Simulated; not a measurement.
# Se8Be5Tl, PBE: a self-consistent calculation at fixed positions

Program: an electronic-structure code (development build), plane waves with its own PAW datasets. The cell is a crystal's, with a point defect. It was generated, and needn't be a real material.

## Input

Lengths are in Å, energies in eV and positions fractional. Keys for the starting density, mixing and convergence are left out.

```yaml
crystal:
  lattice:
    - [0.003862, 3.53625, 0.001967]
    - [9.19053, -1.75808, -0.022192]
    - [2.250558, -0.002295, -8.513007]
  atoms:
    - { symbol: Se, position: [0.95426, 0.851894, 0.678981] }
    - { symbol: Se, position: [0.046768, 0.154232, 0.321858] }
    - { symbol: Be, position: [0.789978, 0.582103, 0.836673] }
    - { symbol: Se, position: [0.228014, 0.390753, 0.193609] }
    - { symbol: Be, position: [0.624943, 0.353528, 0.01438] }
    - { symbol: Se, position: [0.289901, 0.678317, 0.99602] }
    - { symbol: Be, position: [0.190523, 0.300172, 0.530816] }
    - { symbol: Be, position: [0.93012, 0.702482, 0.479016] }
    - { symbol: Se, position: [0.618244, 0.156991, 0.668297] }
    - { symbol: Se, position: [0.381191, 0.823297, 0.345907] }
    - { symbol: Se, position: [0.215122, 0.522976, 0.649281] }
    - { symbol: Se, position: [0.753897, 0.491651, 0.359563] }
    - { symbol: Be, position: [0.435392, 0.008121, 0.520241] }
    - { symbol: Tl, position: [0.984282, 0.985719, 0.017935] }
kpoints:
  mp_grid: { grid: [5, 2, 2], shift: [0.5, 0.0, 0.5] }
magnetization:
  spin_polarized: false
scf:
  occupations: { method: methfessel_paxton, width: 0.0345 }
  lower_state_search: "off"
hamiltonian:
  pseudopotentials: { kind: paw }
  xc: pbe
basis:
  ecutwfc: 420
```

## Result

- Free energy: -55658.2807 eV per cell, -3975.5915 eV per atom (its zero depends on the PAW datasets)
- Energy extrapolated to zero smearing: -55658.2803 eV per cell
- Valence electrons: 151
- k-points at the start of the run: 10
- Spin: not polarised

Electrons near each atom are the smooth valence density's integral over a sphere (radii in Å: Se 1.40, Be 1.31, Tl 1.40). The spheres may overlap, only waves up to 11 Å⁻¹ are summed, and the values aren't ionic charges.

| Atom | Electrons |
|---|---|
| Se 1 | 14.98 |
| Se 2 | 15.21 |
| Be 3 | 1.60 |
| Se 4 | 15.27 |
| Be 5 | 1.44 |
| Se 6 | 14.86 |
| Be 7 | 1.70 |
| Be 8 | 2.19 |
| Se 9 | 15.10 |
| Se 10 | 15.11 |
| Se 11 | 14.97 |
| Se 12 | 14.99 |
| Be 13 | 1.91 |
| Tl 14 | 11.12 |

Long-wave Fourier components of the smooth valence density, as its integral over the cell times exp(-iG·r), in electrons:

| h k l | d, Å | Re | Im |
|---|---|---|---|
| 0 1 0 | 8.882 | -5.66 | 6.65 |
| 0 0 1 | 8.508 | -18.1 | -12.1 |
| 0 1 1 | 7.130 | -10.1 | 18.4 |
| 0 1 -1 | 5.479 | 12.0 | -1.65 |
| 0 2 0 | 4.441 | 7.25 | 0.48 |
| 0 2 1 | 4.434 | 11.7 | -2.40 |
| 0 1 2 | 4.292 | -6.11 | 20.7 |
| 0 0 2 | 4.254 | -18.5 | -8.08 |
| 0 2 -1 | 3.577 | -15.1 | -2.28 |
| 0 2 2 | 3.565 | 6.06 | -19.4 |
| 0 1 -2 | 3.501 | 8.76 | 15.5 |
| 1 0 0 | 3.470 | 14.6 | -21.7 |
| 1 -1 0 | 3.467 | -4.05 | 16.7 |
| 1 0 1 | 3.270 | -9.32 | -13.9 |

This state isn't known to be the ground state.
